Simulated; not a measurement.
# Hg4O4, Hartree-Fock: a self-consistent calculation at fixed positions

Program: an electronic-structure code (development build), plane waves with its own PAW datasets. The cell is strained, with displaced atoms. It was generated, and needn't be a real material.

## Input

Lengths are in Å, energies in eV and positions fractional. Keys for the starting density, mixing and convergence are left out.

```yaml
crystal:
  lattice:
    - [6.674666, -0.012587, -0.011138]
    - [-0.010509, 5.534931, 0.019159]
    - [-0.005932, 0.012222, 3.56307]
  atoms:
    - { symbol: Hg, position: [0.117694, 0.230296, 0.249328] }
    - { symbol: Hg, position: [0.38375, 0.760009, 0.787143] }
    - { symbol: Hg, position: [0.59872, 0.25813, 0.260131] }
    - { symbol: Hg, position: [0.882156, 0.71869, 0.750724] }
    - { symbol: O, position: [0.357418, 0.253416, 0.590174] }
    - { symbol: O, position: [0.133734, 0.735, 0.102046] }
    - { symbol: O, position: [0.869628, 0.247657, 0.91062] }
    - { symbol: O, position: [0.650729, 0.75029, 0.441492] }
kpoints:
  mp_grid: { grid: [2, 2, 4], shift: [0, 0, 0] }
magnetization:
  spin_polarized: false
scf:
  occupations: { method: fermi_dirac, width: 0.0388 }
hamiltonian:
  pseudopotentials: { kind: paw }
  xc: hf
basis:
  ecutwfc: 420
```

## Result

The hybrid ran on the mesh above. Its free energy and density were then corrected to a 3×3×5 mesh, by adding the change that a PBE run showed between the two meshes.

- Free energy: -56955.4017 eV per cell, -7119.4252 eV per atom (its zero depends on the PAW datasets)
- Valence electrons: 104
- k-points at the start of the run: 12
- Spin: not polarised

Electrons near each atom are the smooth valence density's integral over a sphere (radii in Å: Hg 1.40, O 0.95). The spheres may overlap, only waves up to 11 Å⁻¹ are summed, and the values aren't ionic charges.

| Atom | Electrons |
|---|---|
| Hg 1 | 18.65 |
| Hg 2 | 18.53 |
| Hg 3 | 18.53 |
| Hg 4 | 18.76 |
| O 5 | 5.78 |
| O 6 | 5.74 |
| O 7 | 5.70 |
| O 8 | 5.78 |

Long-wave Fourier components of the smooth valence density, as its integral over the cell times exp(-iG·r), in electrons:

| h k l | d, Å | Re | Im |
|---|---|---|---|
| 1 0 0 | 6.675 | -0.56 | -1.39 |
| 0 1 0 | 5.535 | -1.58 | -0.23 |
| 1 -1 0 | 4.268 | 0.84 | -4.90 |
| 1 1 0 | 4.253 | -3.05 | -2.83 |
| 0 0 1 | 3.563 | 1.84 | 0.21 |
| 2 0 0 | 3.337 | 4.79 | 0.81 |
| 1 0 -1 | 3.147 | 11.0 | -3.22 |
| 1 0 1 | 3.139 | 6.66 | -2.46 |
| 0 1 1 | 3.005 | -40.0 | 0.70 |
| 0 1 -1 | 2.987 | 39.8 | 5.35 |
| 2 -1 0 | 2.863 | 29.4 | 1.12 |
| 2 1 0 | 2.853 | -29.6 | -5.32 |
| 0 2 0 | 2.767 | -62.3 | -5.39 |
| 1 -1 -1 | 2.745 | -11.9 | 6.44 |

This state isn't known to be the ground state.
